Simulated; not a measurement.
# Cu2O2Cl2, PBE: a self-consistent calculation at fixed positions

Program: an electronic-structure code (development build), plane waves with its own PAW datasets. The cell is a known structure type with other elements put in, then strained and with its atoms displaced. It was generated, and needn't be a real material.

## Input

Lengths are in Å, energies in eV and positions fractional. Keys for the starting density, mixing and convergence are left out.

```yaml
crystal:
  lattice:
    - [3.537723, 0.005698, 0.003583]
    - [0.005682, 3.562035, 0.00621]
    - [0.007591, 0.013193, 7.460653]
  atoms:
    - { symbol: Cu, position: [0.977744, 0.521952, 0.075851] }
    - { symbol: Cu, position: [0.502883, 0.994646, 0.920923] }
    - { symbol: O, position: [0.011531, 0.999557, 0.936146] }
    - { symbol: O, position: [0.507433, 0.482414, 0.05165] }
    - { symbol: Cl, position: [0.004158, 0.993375, 0.301105] }
    - { symbol: Cl, position: [0.511648, 0.492164, 0.696466] }
kpoints:
  mp_grid: { grid: [5, 5, 3], shift: [0.5, 0.5, 0.0] }
magnetization:
  spin_polarized: false
scf:
  occupations: { method: fermi_dirac }
  lower_state_search: "off"
hamiltonian:
  pseudopotentials: { kind: paw }
  xc: pbe
basis:
  ecutwfc: 420
```

## Result

- Free energy: -16539.5279 eV per cell, -2756.5880 eV per atom (its zero depends on the PAW datasets)
- Energy extrapolated to zero smearing: -16539.4022 eV per cell
- Valence electrons: 64
- k-points at the start of the run: 38
- Spin: not polarised

Electrons near each atom are the smooth valence density's integral over a sphere (radii in Å: Cu 1.40, O 0.95, Cl 1.28). The spheres may overlap, only waves up to 11 Å⁻¹ are summed, and the values aren't ionic charges.

| Atom | Electrons |
|---|---|
| Cu 1 | 19.68 |
| Cu 2 | 19.69 |
| O 3 | 5.74 |
| O 4 | 5.77 |
| Cl 5 | 6.11 |
| Cl 6 | 6.11 |

Long-wave Fourier components of the smooth valence density, as its integral over the cell times exp(-iG·r), in electrons:

| h k l | d, Å | Re | Im |
|---|---|---|---|
| 0 0 1 | 7.461 | 38.3 | 0.70 |
| 0 0 2 | 3.730 | 17.8 | 0.81 |
| 0 1 0 | 3.562 | 0.17 | 2.09 |
| 1 0 0 | 3.538 | -0.13 | 2.50 |
| 0 1 1 | 3.219 | 0.80 | 11.6 |
| 0 1 -1 | 3.210 | -0.92 | -8.01 |
| 1 0 1 | 3.199 | 0.61 | -15.6 |
| 1 0 -1 | 3.194 | -0.73 | 19.4 |
| 0 1 2 | 2.581 | -0.12 | 31.5 |
| 0 1 -2 | 2.572 | -1.50 | -29.4 |
| 1 0 2 | 2.570 | 1.70 | -12.6 |
| 1 0 -2 | 2.564 | -1.86 | 14.7 |
| 1 1 0 | 2.514 | -13.5 | -0.27 |
| 1 -1 0 | 2.506 | -13.1 | -4.33 |

This state isn't known to be the ground state.
